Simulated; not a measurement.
# NbNi3, r2SCAN: a self-consistent calculation at fixed positions

Program: an electronic-structure code (development build), plane waves with its own PAW datasets. The cell matches entry 1521755 of the Crystallography Open Database, at 1.048 times its volume per atom.

## Input

Lengths are in Å, energies in eV and positions fractional. Keys for the starting density, mixing and convergence are left out.

```yaml
crystal:
  lattice:
    - [0.0, 3.676989, 0.0]
    - [3.676989, 0.0, 0.0]
    - [1.838495, 1.838495, -3.763327]
  atoms:
    - { symbol: Nb, position: [0.0, 0.0, 0.0] }
    - { symbol: Ni, position: [0.5, 0.5, 0.0] }
    - { symbol: Ni, position: [0.75, 0.25, 0.5] }
    - { symbol: Ni, position: [0.25, 0.75, 0.5] }
kpoints:
  mp_grid: { grid: [5, 5, 5], shift: [0.0, 0.0, 0.5] }
magnetization:
  spin_polarized: false
scf:
  occupations: { method: fermi_dirac }
  lower_state_search: "off"
hamiltonian:
  pseudopotentials: { kind: paw }
  xc: r2scan
basis:
  ecutwfc: 500
```

## Result

- Free energy: -22100.5422 eV per cell, -5525.1356 eV per atom (its zero depends on the PAW datasets)
- Energy extrapolated to zero smearing: -22100.5187 eV per cell
- Valence electrons: 67
- k-points at the start of the run: 18
- Spin: not polarised

Electrons near each atom are the smooth valence density's integral over a sphere (radii in Å: Nb 1.40, Ni 1.38). The spheres may overlap, only waves up to 11 Å⁻¹ are summed, and the values aren't ionic charges.

| Atom | Electrons |
|---|---|
| Nb 1 | 11.40 |
| Ni 2 | 17.88 |
| Ni 3 | 17.91 |
| Ni 4 | 17.91 |

Long-wave Fourier components of the smooth valence density, as the integral over the cell of the density times exp(-iG·r), in electrons:

| h k l | d, Å | Re | Im |
|---|---|---|---|
| 0 0 1 | 3.763 | -6.61 | 0.00 |
| 0 1 0 | 3.304 | -6.81 | 0.00 |
| 1 0 0 | 3.304 | -6.81 | 0.00 |
| 0 1 1 | 3.304 | -6.81 | 0.00 |
| 1 0 1 | 3.304 | -6.81 | 0.00 |
| 1 1 1 | 2.600 | -7.01 | 0.00 |
| 1 -1 0 | 2.600 | -7.01 | 0.00 |
| 1 1 0 | 2.139 | 37.2 | 0.00 |
| 1 -1 1 | 2.139 | 37.2 | 0.00 |
| 1 -1 -1 | 2.139 | 37.2 | 0.00 |
| 1 1 2 | 2.139 | 37.2 | 0.00 |
| 0 1 2 | 2.072 | -6.84 | 0.00 |
| 0 1 -1 | 2.072 | -6.84 | 0.00 |
| 1 0 2 | 2.072 | -6.84 | 0.00 |

This state isn't known to be the ground state. Spin polarisation was switched off, and a magnetic state may lie much lower.
